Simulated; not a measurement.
# RbO3Yb, r2SCAN +U: a self-consistent calculation at fixed positions

Program: an electronic-structure code (development build), plane waves with its own PAW datasets. The cell is a known structure type with other elements put in, at an estimated volume. It was generated, and needn't be a real material.

## Input

Lengths are in Å, energies in eV and positions fractional. Keys for the starting density, mixing and convergence are left out.

```yaml
crystal:
  lattice:
    - [4.36490702, 0.0, 0.0]
    - [0.0, 4.36490702, 0.0]
    - [0.0, 0.0, 4.36490702]
  atoms:
    - { symbol: Rb, position: [0.5, 0.5, 0.5] }
    - { symbol: O, position: [0.5, 0.0, 0.0] }
    - { symbol: O, position: [0.0, 0.5, 0.0] }
    - { symbol: O, position: [0.0, 0.0, 0.5] }
    - { symbol: Yb, position: [0.0, 0.0, 0.0] }
kpoints:
  mp_grid: { grid: [4, 4, 4], shift: [0.5, 0.5, 0.5] }
magnetization:
  spin_polarized: false
scf:
  occupations: { method: fermi_dirac }
hamiltonian:
  pseudopotentials: { kind: paw }
  xc: r2scan
  hubbard:
    projectors: all-electron-ortho-atomic
    sites: [{ species: Yb, l: f, u: 8.06, j: 0.92 }]
basis:
  ecutwfc: 500
```

## Result

- Free energy: -18788.2321 eV per cell, -3757.6464 eV per atom (its zero depends on the PAW datasets)
- Energy extrapolated to zero smearing: -18788.0880 eV per cell
- Valence electrons: 51
- k-points at the start of the run: 32 (the crystal's symmetry wasn't imposed)
- Spin: not polarised

Electrons near each atom are the smooth valence density's integral over a sphere (radii in Å: Rb 1.40, O 0.95, Yb 1.40). The spheres may overlap, only waves up to 11 Å⁻¹ are summed, and the values aren't ionic charges.

| Atom | Electrons |
|---|---|
| Rb 1 | 7.49 |
| O 2 | 5.53 |
| O 3 | 5.53 |
| O 4 | 5.53 |
| Yb 5 | 22.33 |

Eigenvalues of the Hubbard occupation matrices (for one spin):

- Yb 5 4f: 0.69 0.97 0.97 1.00 1.00 1.00 1.00

Long-wave Fourier components of the smooth valence density, as its integral over the cell times exp(-iG·r), in electrons:

| h k l | d, Å | Re | Im |
|---|---|---|---|
| 0 0 1 | 4.365 | 18.7 | 0.00 |
| 0 1 0 | 4.365 | 18.7 | 0.00 |
| 1 0 0 | 4.365 | 18.7 | 0.00 |
| 0 1 1 | 3.087 | 16.4 | 0.00 |
| 0 1 -1 | 3.087 | 16.4 | 0.00 |
| 1 0 1 | 3.087 | 16.4 | 0.00 |
| 1 0 -1 | 3.087 | 16.4 | 0.00 |
| 1 1 0 | 3.087 | 16.4 | 0.00 |
| 1 -1 0 | 3.087 | 16.4 | 0.00 |
| 1 1 1 | 2.520 | -0.26 | 0.00 |
| 1 1 -1 | 2.520 | -0.26 | 0.00 |
| 1 -1 1 | 2.520 | -0.26 | 0.00 |
| 1 -1 -1 | 2.520 | -0.34 | 0.00 |
| 0 0 2 | 2.183 | 25.3 | 0.00 |

This state isn't known to be the ground state.
